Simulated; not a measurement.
# Al2K3Cr2, PBE: a self-consistent calculation at fixed positions

Program: an electronic-structure code (development build), plane waves with its own PAW datasets. The cell is a known structure type with other elements put in, at an estimated volume. It was generated, and needn't be a real material.

## Input

Lengths are in Å, energies in eV and positions fractional. Keys for the starting density, mixing and convergence are left out.

```yaml
crystal:
  lattice:
    - [0.0, 0.0, 4.89472]
    - [4.278602, 0.0, 0.0]
    - [2.139301, 9.755212, -2.44736]
  atoms:
    - { symbol: Al, position: [0.4323, 0.0677, 0.8646] }
    - { symbol: Al, position: [0.5677, 0.9323, 0.1354] }
    - { symbol: K, position: [0.1858, 0.8142, 0.3716] }
    - { symbol: K, position: [0.8142, 0.1858, 0.6284] }
    - { symbol: K, position: [0.0, 0.5, 0.0] }
    - { symbol: Cr, position: [0.3563, 0.6437, 0.7126] }
    - { symbol: Cr, position: [0.6437, 0.3563, 0.2874] }
kpoints:
  mp_grid: { grid: [4, 4, 2], shift: [0.5, 0.0, 0.5] }
magnetization:
  spin_polarized: false
scf:
  occupations: { method: methfessel_paxton, width: 0.0641 }
  lower_state_search: "off"
hamiltonian:
  pseudopotentials: { kind: paw }
  xc: pbe
basis:
  ecutwfc: 420
```

## Result

- Free energy: -12433.5991 eV per cell, -1776.2284 eV per atom (its zero depends on the PAW datasets)
- Energy extrapolated to zero smearing: -12433.5973 eV per cell
- Valence electrons: 61
- k-points at the start of the run: 16
- Spin: not polarised

Electrons near each atom are the smooth valence density's integral over a sphere (radii in Å: Al 1.40, K 1.40, Cr 1.40). The spheres may overlap, only waves up to 11 Å⁻¹ are summed, and the values aren't ionic charges.

| Atom | Electrons |
|---|---|
| Al 1 | 2.03 |
| Al 2 | 2.03 |
| K 3 | 7.90 |
| K 4 | 7.90 |
| K 5 | 7.87 |
| Cr 6 | 12.95 |
| Cr 7 | 12.95 |

Long-wave Fourier components of the smooth valence density, as its integral over the cell times exp(-iG·r), in electrons:

| h k l | d, Å | Re | Im |
|---|---|---|---|
| 0 0 1 | 9.755 | -5.95 | 0.00 |
| 0 0 2 | 4.878 | -15.4 | 0.00 |
| 1 0 0 | 4.748 | -5.34 | 0.00 |
| 1 0 -1 | 4.748 | -5.34 | 0.00 |
| 0 1 0 | 4.179 | -12.9 | 0.00 |
| 0 1 1 | 4.179 | -12.9 | 0.00 |
| 1 0 1 | 3.911 | 13.6 | 0.00 |
| 1 0 -2 | 3.911 | 13.6 | 0.00 |
| 0 1 2 | 3.574 | 2.47 | 0.00 |
| 0 1 -1 | 3.574 | 2.47 | 0.00 |
| 0 0 3 | 3.252 | 24.9 | 0.00 |
| 1 1 0 | 3.221 | 23.5 | 0.00 |
| 1 -1 -1 | 3.221 | 23.4 | 0.00 |
| 1 1 1 | 3.059 | -17.2 | 0.00 |

This state isn't known to be the ground state.
